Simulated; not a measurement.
# Al8N9, r2SCAN: a self-consistent calculation at fixed positions

Program: an electronic-structure code (development build), plane waves with its own PAW datasets. The cell is a slab in vacuum. It was generated, and needn't be a real material.

## Input

Lengths are in Å, energies in eV and positions fractional. Keys for the starting density, mixing and convergence are left out.

```yaml
crystal:
  lattice:
    - [9.43360936, 0.0, 0.0]
    - [-4.71680468, 8.16974536, 0.0]
    - [0.0, 0.0, 12.0]
  atoms:
    - { symbol: Al, position: [0.0, 0.333333333, 0.5] }
    - { symbol: Al, position: [0.0, 0.666666667, 0.5] }
    - { symbol: Al, position: [0.333333333, 0.0, 0.5] }
    - { symbol: Al, position: [0.333333333, 0.333333333, 0.5] }
    - { symbol: Al, position: [0.333333333, 0.666666667, 0.5] }
    - { symbol: Al, position: [0.666666667, 0.0, 0.5] }
    - { symbol: Al, position: [0.666666667, 0.333333333, 0.5] }
    - { symbol: Al, position: [0.666666667, 0.666666667, 0.5] }
    - { symbol: "N", position: [0.111111111, 0.222222222, 0.5], spin: 1.0 }
    - { symbol: "N", position: [0.111111111, 0.555555556, 0.5] }
    - { symbol: "N", position: [0.111111111, 0.888888889, 0.5], spin: 1.0 }
    - { symbol: "N", position: [0.444444444, 0.222222222, 0.5] }
    - { symbol: "N", position: [0.444444444, 0.555555556, 0.5] }
    - { symbol: "N", position: [0.444444444, 0.888888889, 0.5] }
    - { symbol: "N", position: [0.777777778, 0.222222222, 0.5] }
    - { symbol: "N", position: [0.777777778, 0.555555556, 0.5] }
    - { symbol: "N", position: [0.777777778, 0.888888889, 0.5], spin: 1.0 }
kpoints:
  mp_grid: { grid: [3, 3, 1], shift: [0.0, 0.0, 0.0] }
magnetization:
  spin_polarized: true
scf:
  occupations: { method: fermi_dirac, width: 0.0172 }
hamiltonian:
  pseudopotentials: { kind: paw }
  xc: r2scan
basis:
  ecutwfc: 500
```

## Result

- Free energy: -7794.7602 eV per cell, -458.5153 eV per atom (its zero depends on the PAW datasets)
- Energy extrapolated to zero smearing: -7794.7602 eV per cell
- Valence electrons: 69
- k-points at the start of the run: 5 (the crystal's symmetry wasn't imposed)
- Spin: collinear
- Total spin moment of the cell: about 3.0 μB

Electrons near each atom are the smooth valence density's integral over a sphere (radii in Å: Al 1.40, N 1.02). The spheres may overlap, only waves up to 11 Å⁻¹ are summed, and the values aren't ionic charges. The spin moments are the program's own, from other spheres that don't overlap.

| Atom | Electrons | Spin moment, μB |
|---|---|---|
| Al 1 | 3.29 | 0.00 |
| Al 2 | 3.27 | 0.00 |
| Al 3 | 3.27 | 0.00 |
| Al 4 | 3.29 | 0.00 |
| Al 5 | 3.29 | 0.00 |
| Al 6 | 3.27 | 0.00 |
| Al 7 | 3.30 | 0.00 |
| Al 8 | 3.27 | 0.00 |
| N 9 | 4.77 | 0.65 |
| N 10 | 5.11 | 0.05 |
| N 11 | 4.76 | 0.60 |
| N 12 | 5.12 | 0.01 |
| N 13 | 5.11 | 0.05 |
| N 14 | 5.12 | 0.05 |
| N 15 | 5.12 | 0.01 |
| N 16 | 5.12 | 0.00 |
| N 17 | 4.76 | 0.60 |

Long-wave Fourier components of the smooth valence density, as its integral over the cell times exp(-iG·r), in electrons:

| h k l | d, Å | Re | Im |
|---|---|---|---|
| 0 0 1 | 12.000 | -65.8 | 0.00 |
| 0 1 0 | 8.170 | -2.16 | 0.10 |
| 1 0 0 | 8.170 | -2.23 | 0.14 |
| 1 -1 0 | 8.170 | -2.23 | -0.14 |
| 0 1 1 | 6.753 | 2.03 | -0.04 |
| 0 1 -1 | 6.753 | 2.03 | -0.04 |
| 1 0 1 | 6.753 | 2.06 | -0.10 |
| 1 0 -1 | 6.753 | 2.06 | -0.10 |
| 1 -1 1 | 6.753 | 2.06 | 0.10 |
| 1 -1 -1 | 6.753 | 2.06 | 0.10 |
| 0 0 2 | 6.000 | 57.5 | 0.00 |
| 0 1 2 | 4.836 | -1.68 | -0.10 |
| 0 1 -2 | 4.836 | -1.68 | -0.10 |
| 1 0 2 | 4.836 | -1.64 | 0.02 |

This state isn't known to be the ground state.
